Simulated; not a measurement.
# V2O8Cs4Na2, PBE: a self-consistent calculation at fixed positions

Program: an electronic-structure code (development build), plane waves with its own PAW datasets. The cell is disordered. It was generated, and needn't be a real material.

## Input

Lengths are in Å, energies in eV and positions fractional. Keys for the starting density, mixing and convergence are left out.

```yaml
crystal:
  lattice:
    - [7.228076, -0.179364, -0.168597]
    - [-1.824283, 7.234888, 0.950083]
    - [0.54326, 0.893309, 6.601081]
  atoms:
    - { symbol: V, position: [0.525696, 0.568532, 0.101404] }
    - { symbol: V, position: [0.942358, 0.551708, 0.290293] }
    - { symbol: O, position: [0.996855, 0.71716, 0.959592] }
    - { symbol: O, position: [0.513743, 0.107845, 0.343159] }
    - { symbol: Cs, position: [0.838538, 0.981698, 0.059764] }
    - { symbol: Cs, position: [0.583395, 0.80217, 0.615213] }
    - { symbol: O, position: [0.431417, 0.906407, 0.13496] }
    - { symbol: O, position: [0.245751, 0.757885, 0.320257] }
    - { symbol: Na, position: [0.242235, 0.459724, 0.501167] }
    - { symbol: Na, position: [0.941696, 0.547809, 0.716742] }
    - { symbol: O, position: [0.279539, 0.696419, 0.072194] }
    - { symbol: O, position: [0.087168, 0.350063, 0.92236] }
    - { symbol: O, position: [0.447805, 0.315595, 0.3683] }
    - { symbol: O, position: [0.225619, 0.114002, 0.087759] }
    - { symbol: Cs, position: [0.126338, 0.003959, 0.50797] }
    - { symbol: Cs, position: [0.520553, 0.239154, 0.775133] }
kpoints:
  mp_grid: { grid: [3, 3, 3], shift: [0.0, 0.5, 0.5] }
magnetization:
  spin_polarized: false
scf:
  occupations: { method: fermi_dirac }
  lower_state_search: "off"
hamiltonian:
  pseudopotentials: { kind: paw }
  xc: pbe
basis:
  ecutwfc: 420
```

## Result

- Free energy: -35995.6488 eV per cell, -2249.7280 eV per atom (its zero depends on the PAW datasets)
- Energy extrapolated to zero smearing: -35995.3076 eV per cell
- Valence electrons: 128
- k-points at the start of the run: 14
- Spin: not polarised

Electrons near each atom are the smooth valence density's integral over a sphere (radii in Å: V 1.40, O 0.95, Cs 1.40, Na 1.40). The spheres may overlap, only waves up to 11 Å⁻¹ are summed, and the values aren't ionic charges.

| Atom | Electrons |
|---|---|
| V 1 | 11.64 |
| V 2 | 11.60 |
| O 3 | 5.42 |
| O 4 | 5.35 |
| Cs 5 | 6.74 |
| Cs 6 | 6.71 |
| O 7 | 5.33 |
| O 8 | 5.44 |
| Na 9 | 8.42 |
| Na 10 | 8.45 |
| O 11 | 5.35 |
| O 12 | 5.33 |
| O 13 | 5.45 |
| O 14 | 5.32 |
| Cs 15 | 6.75 |
| Cs 16 | 6.73 |

Long-wave Fourier components of the smooth valence density, as its integral over the cell times exp(-iG·r), in electrons:

| h k l | d, Å | Re | Im |
|---|---|---|---|
| 0 1 0 | 6.998 | -15.6 | 11.7 |
| 1 0 0 | 6.910 | -2.32 | -17.7 |
| 0 0 1 | 6.447 | 7.08 | -20.6 |
| 1 -1 0 | 5.837 | -7.75 | -8.46 |
| 0 1 1 | 5.502 | 10.0 | 6.93 |
| 1 0 1 | 5.041 | -8.44 | 13.6 |
| 1 -1 -1 | 4.583 | 8.64 | 0.95 |
| 1 0 -1 | 4.443 | 11.0 | -6.28 |
| 1 1 0 | 4.328 | -14.2 | 7.21 |
| 0 1 -1 | 4.228 | -4.75 | 8.63 |
| 1 -1 1 | 4.109 | 1.17 | 7.47 |
| 1 1 1 | 4.071 | 5.72 | -17.1 |
| 1 -2 0 | 3.567 | 8.80 | 10.4 |
| 2 -1 0 | 3.532 | -6.84 | -5.91 |

This state isn't known to be the ground state.
